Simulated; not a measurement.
# F4YIBi2, r2SCAN: a self-consistent calculation at fixed positions

Program: an electronic-structure code (development build), plane waves with its own PAW datasets. The cell is a known structure type with other elements put in, at an estimated volume. It was generated, and needn't be a real material.

## Input

Lengths are in Å, energies in eV and positions fractional. Keys for the starting density, mixing and convergence are left out.

```yaml
crystal:
  lattice:
    - [4.047871, 0.0, 0.0]
    - [0.0, 4.047871, 0.0]
    - [0.0, 0.0, 9.343344]
  atoms:
    - { symbol: F, position: [0.5, 0.0, 0.846] }
    - { symbol: F, position: [0.0, 0.5, 0.846] }
    - { symbol: F, position: [0.5, 0.0, 0.154] }
    - { symbol: F, position: [0.0, 0.5, 0.154] }
    - { symbol: "Y", position: [0.0, 0.0, 0.0] }
    - { symbol: I, position: [0.0, 0.0, 0.5] }
    - { symbol: Bi, position: [0.5, 0.5, 0.7193] }
    - { symbol: Bi, position: [0.5, 0.5, 0.2807] }
kpoints:
  mp_grid: { grid: [5, 5, 2], shift: [0.5, 0.5, 0.5] }
magnetization:
  spin_polarized: false
scf:
  occupations: { method: fermi_dirac }
  lower_state_search: "off"
hamiltonian:
  pseudopotentials: { kind: paw }
  xc: r2scan
basis:
  ecutwfc: 500
```

## Result

- Free energy: -39451.2166 eV per cell, -4931.4021 eV per atom (its zero depends on the PAW datasets)
- Energy extrapolated to zero smearing: -39451.1317 eV per cell
- Valence electrons: 86
- k-points at the start of the run: 6
- Spin: not polarised

Electrons near each atom are the smooth valence density's integral over a sphere (radii in Å: F 0.96, Y 1.40, I 1.40, Bi 1.40). The spheres may overlap, only waves up to 11 Å⁻¹ are summed, and the values aren't ionic charges.

| Atom | Electrons |
|---|---|
| F 1 | 6.76 |
| F 2 | 6.76 |
| F 3 | 6.76 |
| F 4 | 6.76 |
| Y 5 | 8.62 |
| I 6 | 15.06 |
| Bi 7 | 12.71 |
| Bi 8 | 12.71 |

Long-wave Fourier components of the smooth valence density, as its integral over the cell times exp(-iG·r), in electrons:

| h k l | d, Å | Re | Im |
|---|---|---|---|
| 0 0 1 | 9.343 | 3.99 | 0.00 |
| 0 0 2 | 4.672 | -8.38 | 0.00 |
| 0 1 0 | 4.048 | -1.21 | 0.00 |
| 1 0 0 | 4.048 | -1.21 | 0.00 |
| 0 1 1 | 3.714 | -1.94 | 0.00 |
| 0 1 -1 | 3.714 | -1.94 | 0.00 |
| 1 0 1 | 3.714 | -1.94 | 0.00 |
| 1 0 -1 | 3.714 | -1.94 | 0.00 |
| 0 0 3 | 3.114 | -17.5 | 0.00 |
| 0 1 2 | 3.059 | 30.3 | 0.00 |
| 0 1 -2 | 3.059 | 30.3 | 0.00 |
| 1 0 2 | 3.059 | 30.3 | 0.00 |
| 1 0 -2 | 3.059 | 30.3 | 0.00 |
| 1 1 0 | 2.862 | 8.28 | 0.00 |

This state isn't known to be the ground state.
